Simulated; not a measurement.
# K2Zn2Sb2, a composed functional: a self-consistent calculation at fixed positions

Program: an electronic-structure code (development build), plane waves with its own PAW datasets. The cell matches entry 7221375 of the Crystallography Open Database, at 0.994 times its volume per atom.

## Input

Lengths are in Å, energies in eV and positions fractional. Keys for the starting density, mixing and convergence are left out.

```yaml
crystal:
  lattice:
    - [4.53033215, 0.0, 0.0]
    - [-2.26516608, 3.92338739, 0.0]
    - [0.0, 0.0, 10.47764045]
  atoms:
    - { symbol: K, position: [0.0, 0.0, 0.0] }
    - { symbol: K, position: [0.0, 0.0, 0.5] }
    - { symbol: Zn, position: [0.3333, 0.6667, 0.75] }
    - { symbol: Zn, position: [0.6666, 0.3333, 0.25] }
    - { symbol: Sb, position: [0.3333, 0.6667, 0.25] }
    - { symbol: Sb, position: [0.6666, 0.3333, 0.75] }
kpoints:
  mp_grid: { grid: [5, 5, 2], shift: [0.0, 0.0, 0.5] }
magnetization:
  spin_polarized: false
scf:
  occupations: { method: fermi_dirac }
  lower_state_search: "off"
hamiltonian:
  pseudopotentials: { kind: paw }
  xc:
    exchange: { pbe: { weight: 1.0, kappa: 0.467, mu: 0.2021 } }
    correlation: pbe
basis:
  ecutwfc: 420
```

## Result

- Free energy: -22589.7033 eV per cell, -3764.9506 eV per atom (its zero depends on the PAW datasets)
- Energy extrapolated to zero smearing: -22589.6999 eV per cell
- Valence electrons: 72
- k-points at the start of the run: 9
- Spin: not polarised

Electrons near each atom are the smooth valence density's integral over a sphere (radii in Å: K 1.40, Zn 1.40, Sb 1.40). The spheres may overlap, only waves up to 11 Å⁻¹ are summed, and the values aren't ionic charges.

| Atom | Electrons |
|---|---|
| K 1 | 7.84 |
| K 2 | 7.84 |
| Zn 3 | 11.21 |
| Zn 4 | 11.21 |
| Sb 5 | 13.22 |
| Sb 6 | 13.22 |

Long-wave Fourier components of the smooth valence density, as its integral over the cell times exp(-iG·r), in electrons:

| h k l | d, Å | Re | Im |
|---|---|---|---|
| 0 0 2 | 5.239 | -31.5 | 0.00 |
| 0 1 0 | 3.923 | -8.06 | 0.00 |
| 1 0 0 | 3.923 | -8.07 | -0.01 |
| 1 -1 0 | 3.923 | -8.07 | -0.01 |
| 0 1 1 | 3.674 | 1.92 | 0.00 |
| 0 1 -1 | 3.674 | -1.92 | 0.00 |
| 1 -1 1 | 3.674 | 1.92 | 0.00 |
| 1 -1 -1 | 3.674 | -1.92 | 0.00 |
| 1 0 1 | 3.674 | -1.92 | 0.00 |
| 1 0 -1 | 3.674 | 1.92 | 0.00 |
| 0 1 2 | 3.140 | 28.3 | 0.00 |
| 0 1 -2 | 3.140 | 28.3 | 0.00 |
| 1 0 2 | 3.140 | 28.3 | 0.01 |
| 1 0 -2 | 3.140 | 28.3 | 0.01 |

This state isn't known to be the ground state.
